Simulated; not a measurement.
# CuO6TeBa2, PBE: a self-consistent calculation at fixed positions

Program: an electronic-structure code (development build), plane waves with its own PAW datasets. The cell is strained, with displaced atoms. It was generated, and needn't be a real material.

## Input

Lengths are in Å, energies in eV and positions fractional. Keys for the starting density, mixing and convergence are left out.

```yaml
crystal:
  lattice:
    - [-0.029005, 5.597432, -0.05248]
    - [5.682256, -0.029005, -0.01532]
    - [2.838468, 2.824781, -4.425377]
  atoms:
    - { symbol: Cu, position: [0.024842, 0.008048, 0.9897] }
    - { symbol: O, position: [0.220841, 0.259179, 0.985816] }
    - { symbol: O, position: [0.23686, 0.753548, 0.990738] }
    - { symbol: O, position: [0.781838, 0.785016, 0.965248] }
    - { symbol: O, position: [0.728493, 0.258744, 0.994963] }
    - { symbol: Te, position: [0.473197, 0.476957, 0.026054] }
    - { symbol: O, position: [0.303075, 0.295107, 0.449345] }
    - { symbol: O, position: [0.712693, 0.673524, 0.58944] }
    - { symbol: Ba, position: [0.757751, 0.232878, 0.506032] }
    - { symbol: Ba, position: [0.216219, 0.745705, 0.521769] }
kpoints:
  mp_grid: { grid: [4, 4, 4], shift: [0.0, 0.5, 0.0] }
magnetization:
  spin_polarized: true
  magnetic_field: -5.08
scf:
  occupations: { method: fermi_dirac }
hamiltonian:
  pseudopotentials: { kind: paw }
  xc: pbe
basis:
  ecutwfc: 420
```

## Result

- Free energy: -28910.1487 eV per cell, -2891.0149 eV per atom (its zero depends on the PAW datasets)
- Energy extrapolated to zero smearing: -28910.1096 eV per cell
- Valence electrons: 91
- k-points at the start of the run: 32
- Spin: collinear
- Total spin moment of the cell: about -0.2 μB

Electrons near each atom are the smooth valence density's integral over a sphere (radii in Å: Cu 1.40, O 0.95, Te 1.40, Ba 1.40). The spheres may overlap, only waves up to 11 Å⁻¹ are summed, and the values aren't ionic charges. The spin moments are the program's own, from other spheres that don't overlap.

| Atom | Electrons | Spin moment, μB |
|---|---|---|
| Cu 1 | 19.21 | -0.15 |
| O 2 | 5.74 | -0.02 |
| O 3 | 5.67 | -0.02 |
| O 4 | 5.62 | -0.02 |
| O 5 | 5.72 | -0.01 |
| Te 6 | 14.96 | 0.00 |
| O 7 | 5.72 | -0.01 |
| O 8 | 5.71 | -0.02 |
| Ba 9 | 7.39 | 0.00 |
| Ba 10 | 7.39 | 0.00 |

Long-wave Fourier components of the smooth valence density, as its integral over the cell times exp(-iG·r), in electrons:

| h k l | d, Å | Re | Im |
|---|---|---|---|
| 0 1 1 | 4.783 | 2.59 | 0.48 |
| 1 0 1 | 4.760 | 2.97 | -1.07 |
| 0 1 0 | 4.758 | 1.75 | -3.00 |
| 1 0 0 | 4.680 | 4.83 | -4.26 |
| 0 0 1 | 4.391 | 28.0 | 3.46 |
| 1 -1 0 | 4.008 | 26.9 | -3.28 |
| 1 1 1 | 3.967 | 26.6 | -0.83 |
| 1 -1 1 | 2.974 | 22.4 | 0.50 |
| 1 1 2 | 2.969 | 21.5 | 0.26 |
| 1 -1 -1 | 2.946 | 20.8 | -1.01 |
| 1 1 0 | 2.919 | 22.3 | 2.34 |
| 0 2 1 | 2.841 | 19.8 | 2.87 |
| 2 0 1 | 2.798 | 19.8 | -6.73 |
| 1 0 2 | 2.614 | 10.5 | -0.33 |

This state isn't known to be the ground state.
